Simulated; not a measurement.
# Rh3Ho3In3, PBE: a self-consistent calculation at fixed positions

Program: an electronic-structure code (development build), plane waves with its own PAW datasets. The cell is a slab in vacuum. It was generated, and needn't be a real material.

## Input

Lengths are in Å, energies in eV and positions fractional. Keys for the starting density, mixing and convergence are left out.

```yaml
crystal:
  lattice:
    - [7.643913, 0.0, 0.0]
    - [-3.768231, 6.421242, 0.0]
    - [0.0, 0.0, 15.951085]
  atoms:
    - { symbol: Rh, position: [0.331814, 0.654054, 0.058694] }
    - { symbol: Rh, position: [0.666921, 0.320394, 0.060858] }
    - { symbol: Ho, position: [0.385552, 0.998731, 0.173022] }
    - { symbol: Ho, position: [0.577053, 0.597023, 0.176264] }
    - { symbol: Ho, position: [0.972768, 0.39976, 0.168513] }
    - { symbol: In, position: [0.736714, 0.990755, 0.058377] }
    - { symbol: In, position: [0.252628, 0.258583, 0.059753] }
    - { symbol: In, position: [0.030306, 0.765179, 0.049675] }
    - { symbol: Rh, position: [0.99489, 0.006672, 0.17304] }
kpoints:
  mp_grid: { grid: [3, 3, 1], shift: [0.5, 0.5, 0.0] }
magnetization:
  spin_polarized: false
scf:
  occupations: { method: fermi_dirac }
  lower_state_search: "off"
hamiltonian:
  pseudopotentials: { kind: paw }
  xc: pbe
basis:
  ecutwfc: 420
```

## Result

- Free energy: -69952.1617 eV per cell, -7772.4624 eV per atom (its zero depends on the PAW datasets)
- Energy extrapolated to zero smearing: -69951.0315 eV per cell
- Valence electrons: 153
- k-points at the start of the run: 5
- Spin: not polarised

Electrons near each atom are the smooth valence density's integral over a sphere (radii in Å: Rh 1.40, Ho 1.40, In 1.40). The spheres may overlap, only waves up to 11 Å⁻¹ are summed, and the values aren't ionic charges.

| Atom | Electrons |
|---|---|
| Rh 1 | 16.14 |
| Rh 2 | 16.11 |
| Ho 3 | 18.96 |
| Ho 4 | 18.93 |
| Ho 5 | 18.98 |
| In 6 | 11.51 |
| In 7 | 11.53 |
| In 8 | 11.44 |
| Rh 9 | 16.21 |

Long-wave Fourier components of the smooth valence density, as the integral over the cell of the density times exp(-iG·r), in electrons:

| h k l | d, Å | Re | Im |
|---|---|---|---|
| 0 0 1 | 15.951 | 104 | -94.6 |
| 0 0 2 | 7.976 | 8.70 | -106 |
| 1 0 0 | 6.593 | -1.96 | -2.19 |
| 1 -1 0 | 6.544 | -2.54 | 1.25 |
| 0 1 0 | 6.421 | 0.18 | -1.44 |
| 1 0 1 | 6.093 | -3.03 | -2.18 |
| 1 0 -1 | 6.093 | -2.01 | -2.18 |
| 1 -1 1 | 6.054 | -4.08 | 0.20 |
| 1 -1 -1 | 6.054 | -5.18 | 2.48 |
| 0 1 1 | 5.957 | -3.28 | -3.02 |
| 0 1 -1 | 5.957 | -0.23 | 0.85 |
| 0 0 3 | 5.317 | -39.6 | -46.8 |
| 1 0 2 | 5.081 | -4.57 | -0.79 |
| 1 0 -2 | 5.081 | -2.25 | -3.12 |

This state isn't known to be the ground state. Spin polarisation was switched off, and a magnetic state may lie much lower.
